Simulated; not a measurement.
# RbF6Bi, PBE: a self-consistent calculation at fixed positions

Program: an electronic-structure code (development build), plane waves with its own PAW datasets. The cell is a known structure type with other elements put in, then strained and with its atoms displaced. It was generated, and needn't be a real material.

## Input

Lengths are in Å, energies in eV and positions fractional. Keys for the starting density, mixing and convergence are left out.

```yaml
crystal:
  lattice:
    - [3.993707, 2.371356, 2.746577]
    - [-3.999612, 2.354882, 2.76874]
    - [-0.017219, -4.756005, 2.782358]
  atoms:
    - { symbol: Rb, position: [0.497803, 0.483758, 0.514935] }
    - { symbol: F, position: [0.716408, 0.755456, 0.116787] }
    - { symbol: F, position: [0.116164, 0.756488, 0.798968] }
    - { symbol: F, position: [0.79205, 0.085565, 0.746433] }
    - { symbol: F, position: [0.278317, 0.210838, 0.904502] }
    - { symbol: F, position: [0.897169, 0.314047, 0.203681] }
    - { symbol: F, position: [0.206199, 0.899221, 0.306584] }
    - { symbol: Bi, position: [0.013294, 0.001554, 0.976041] }
kpoints:
  mp_grid: { grid: [4, 4, 4], shift: [0.5, 0.0, 0.0] }
magnetization:
  spin_polarized: false
scf:
  occupations: { method: fermi_dirac, width: 0.0498 }
  lower_state_search: "off"
hamiltonian:
  pseudopotentials: { kind: paw }
  xc: pbe
basis:
  ecutwfc: 420
```

## Result

- Free energy: -20511.7292 eV per cell, -2563.9661 eV per atom (its zero depends on the PAW datasets)
- Energy extrapolated to zero smearing: -20511.7292 eV per cell
- Valence electrons: 66
- k-points at the start of the run: 32
- Spin: not polarised

Electrons near each atom are the smooth valence density's integral over a sphere (radii in Å: Rb 1.40, F 0.96, Bi 1.40). The spheres may overlap, only waves up to 11 Å⁻¹ are summed, and the values aren't ionic charges.

| Atom | Electrons |
|---|---|
| Rb 1 | 7.42 |
| F 2 | 6.61 |
| F 3 | 6.89 |
| F 4 | 6.86 |
| F 5 | 6.79 |
| F 6 | 6.62 |
| F 7 | 6.64 |
| Bi 8 | 14.26 |

Long-wave Fourier components of the smooth valence density, as its integral over the cell times exp(-iG·r), in electrons:

| h k l | d, Å | Re | Im |
|---|---|---|---|
| 0 0 1 | 5.422 | 16.5 | 1.77 |
| 0 1 0 | 5.335 | 15.2 | 0.47 |
| 1 0 0 | 5.321 | 15.8 | -1.42 |
| 1 0 -1 | 4.088 | 12.1 | -0.24 |
| 0 1 -1 | 4.074 | 11.3 | -5.61 |
| 1 -1 0 | 3.997 | 13.8 | -3.73 |
| 0 1 1 | 3.580 | 15.6 | 3.74 |
| 1 1 0 | 3.574 | 16.7 | -2.78 |
| 1 0 1 | 3.561 | 17.6 | 1.30 |
| 1 1 -1 | 3.263 | 11.5 | -6.18 |
| 1 -1 -1 | 3.227 | 11.4 | -2.41 |
| 1 -1 1 | 3.207 | 9.00 | 2.65 |
| 1 1 1 | 2.766 | -20.3 | 2.71 |
| 0 0 2 | 2.711 | -4.93 | 4.37 |

This state isn't known to be the ground state.
